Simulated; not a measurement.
# AuTb2Si3Al6In, PBE: a self-consistent calculation at fixed positions

Program: an electronic-structure code (development build), plane waves with its own PAW datasets. The cell is a crystal's, with a point defect. It was generated, and needn't be a real material.

## Input

Lengths are in Å, energies in eV and positions fractional. Keys for the starting density, mixing and convergence are left out.

```yaml
crystal:
  lattice:
    - [2.131195, 3.685329, -0.00859]
    - [-2.12366, 3.680979, -0.007872]
    - [-0.005398, -2.493641, 17.123434]
  atoms:
    - { symbol: Au, position: [0.002521, 0.958597, 0.008101] }
    - { symbol: Tb, position: [0.40213, 0.491936, 0.300355] }
    - { symbol: Tb, position: [0.579058, 0.590085, 0.693709] }
    - { symbol: Si, position: [0.140672, 0.099662, 0.398212] }
    - { symbol: Si, position: [0.877746, 0.813633, 0.597078] }
    - { symbol: Al, position: [0.723903, 0.672049, 0.047062] }
    - { symbol: Al, position: [0.281065, 0.31567, 0.955364] }
    - { symbol: Al, position: [0.788906, 0.834517, 0.44226] }
    - { symbol: Al, position: [0.189542, 0.208004, 0.564523] }
    - { symbol: Si, position: [0.744372, 0.784808, 0.198498] }
    - { symbol: In, position: [0.270675, 0.254872, 0.796494] }
    - { symbol: Al, position: [0.061965, 0.030406, 0.157207] }
    - { symbol: Al, position: [0.935189, 0.910225, 0.84742] }
kpoints:
  mp_grid: { grid: [5, 5, 1], shift: [0.0, 0.5, 0.5] }
magnetization:
  spin_polarized: false
scf:
  occupations: { method: fermi_dirac }
  lower_state_search: "off"
hamiltonian:
  pseudopotentials: { kind: paw }
  xc: pbe
basis:
  ecutwfc: 420
```

## Result

- Free energy: -43759.4264 eV per cell, -3366.1097 eV per atom (its zero depends on the PAW datasets)
- Energy extrapolated to zero smearing: -43758.5637 eV per cell
- Valence electrons: 100
- k-points at the start of the run: 13
- Spin: not polarised

Electrons near each atom are the smooth valence density's integral over a sphere (radii in Å: Au 1.40, Tb 1.40, Si 1.40, Al 1.40, In 1.40). The spheres may overlap, only waves up to 11 Å⁻¹ are summed, and the values aren't ionic charges.

| Atom | Electrons |
|---|---|
| Au 1 | 18.26 |
| Tb 2 | 16.91 |
| Tb 3 | 16.96 |
| Si 4 | 3.41 |
| Si 5 | 3.52 |
| Al 6 | 2.39 |
| Al 7 | 2.21 |
| Al 8 | 2.04 |
| Al 9 | 2.12 |
| Si 10 | 3.46 |
| In 11 | 11.86 |
| Al 12 | 2.19 |
| Al 13 | 2.14 |

Long-wave Fourier components of the smooth valence density, as its integral over the cell times exp(-iG·r), in electrons:

| h k l | d, Å | Re | Im |
|---|---|---|---|
| 0 0 1 | 17.118 | 8.45 | 7.30 |
| 0 0 2 | 8.559 | -14.7 | 1.62 |
| 0 0 3 | 5.706 | 31.6 | -6.12 |
| 0 0 4 | 4.279 | 21.2 | -9.49 |
| 1 0 0 | 3.678 | -5.76 | -8.68 |
| 1 1 -1 | 3.675 | -9.33 | 17.5 |
| 0 1 0 | 3.671 | -7.53 | 3.78 |
| 1 0 -1 | 3.651 | 22.9 | 0.38 |
| 0 1 -1 | 3.645 | 17.0 | -1.22 |
| 1 1 0 | 3.643 | 17.4 | 1.84 |
| 1 1 -2 | 3.545 | 17.2 | 6.55 |
| 1 0 1 | 3.542 | 14.4 | -4.14 |
| 0 1 1 | 3.537 | 20.6 | -0.89 |
| 1 0 -2 | 3.474 | 15.8 | 8.01 |

This state isn't known to be the ground state.
